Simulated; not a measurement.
# PtK, a composed functional: a self-consistent calculation at fixed positions

Program: an electronic-structure code (development build), plane waves with its own PAW datasets. The cell is a known structure type with other elements put in, then strained and with its atoms displaced. It was generated, and needn't be a real material.

## Input

Lengths are in Å, energies in eV and positions fractional. Keys for the starting density, mixing and convergence are left out.

```yaml
crystal:
  lattice:
    - [4.509476, 0.013779, -0.013148]
    - [0.013779, 4.271898, -0.027525]
    - [-0.013148, -0.027525, 4.396858]
  atoms:
    - { symbol: Pt, position: [0.509321, 0.437243, 0.601696] }
    - { symbol: K, position: [0.998523, 0.998079, 0.006139] }
kpoints:
  mp_grid: { grid: [3, 3, 3], shift: [0, 0, 0] }
magnetization:
  spin_polarized: false
scf:
  occupations: { method: fermi_dirac }
hamiltonian:
  pseudopotentials: { kind: paw }
  xc:
    exchange: pbe
    correlation: pbe
    exx: { coeff: 0.443, omega: 0.267 }
basis:
  ecutwfc: 420
```

## Result

The hybrid ran on the mesh above. Its free energy and density were then corrected to a 4×4×4 mesh, by adding the change that a PBE run showed between the two meshes.

- Free energy: -14064.2429 eV per cell, -7032.1215 eV per atom (its zero depends on the PAW datasets)
- Valence electrons: 27
- k-points at the start of the run: 14
- Spin: not polarised

Electrons near each atom are the smooth valence density's integral over a sphere (radii in Å: Pt 1.40, K 1.40). The spheres may overlap, only waves up to 11 Å⁻¹ are summed, and the values aren't ionic charges.

| Atom | Electrons |
|---|---|
| Pt 1 | 16.78 |
| K 2 | 7.80 |

Long-wave Fourier components of the smooth valence density, as its integral over the cell times exp(-iG·r), in electrons:

| h k l | d, Å | Re | Im |
|---|---|---|---|
| 1 0 0 | 4.509 | -7.79 | 0.91 |
| 0 0 1 | 4.396 | -4.94 | 8.30 |
| 0 1 0 | 4.272 | -6.61 | -5.37 |
| 1 0 -1 | 3.157 | 14.9 | 6.55 |
| 1 0 1 | 3.139 | 14.0 | -7.50 |
| 1 1 0 | 3.111 | 15.9 | 3.86 |
| 1 -1 0 | 3.091 | 15.3 | -4.97 |
| 0 1 -1 | 3.083 | 10.9 | 10.0 |
| 0 1 1 | 3.045 | 16.0 | -2.86 |
| 1 1 -1 | 2.555 | -0.91 | -7.42 |
| 1 -1 1 | 2.535 | 0.04 | 7.98 |
| 1 1 1 | 2.524 | -4.50 | 2.66 |
| 1 -1 -1 | 2.523 | -4.76 | -1.54 |
| 2 0 0 | 2.255 | 11.4 | -0.85 |

This state isn't known to be the ground state.
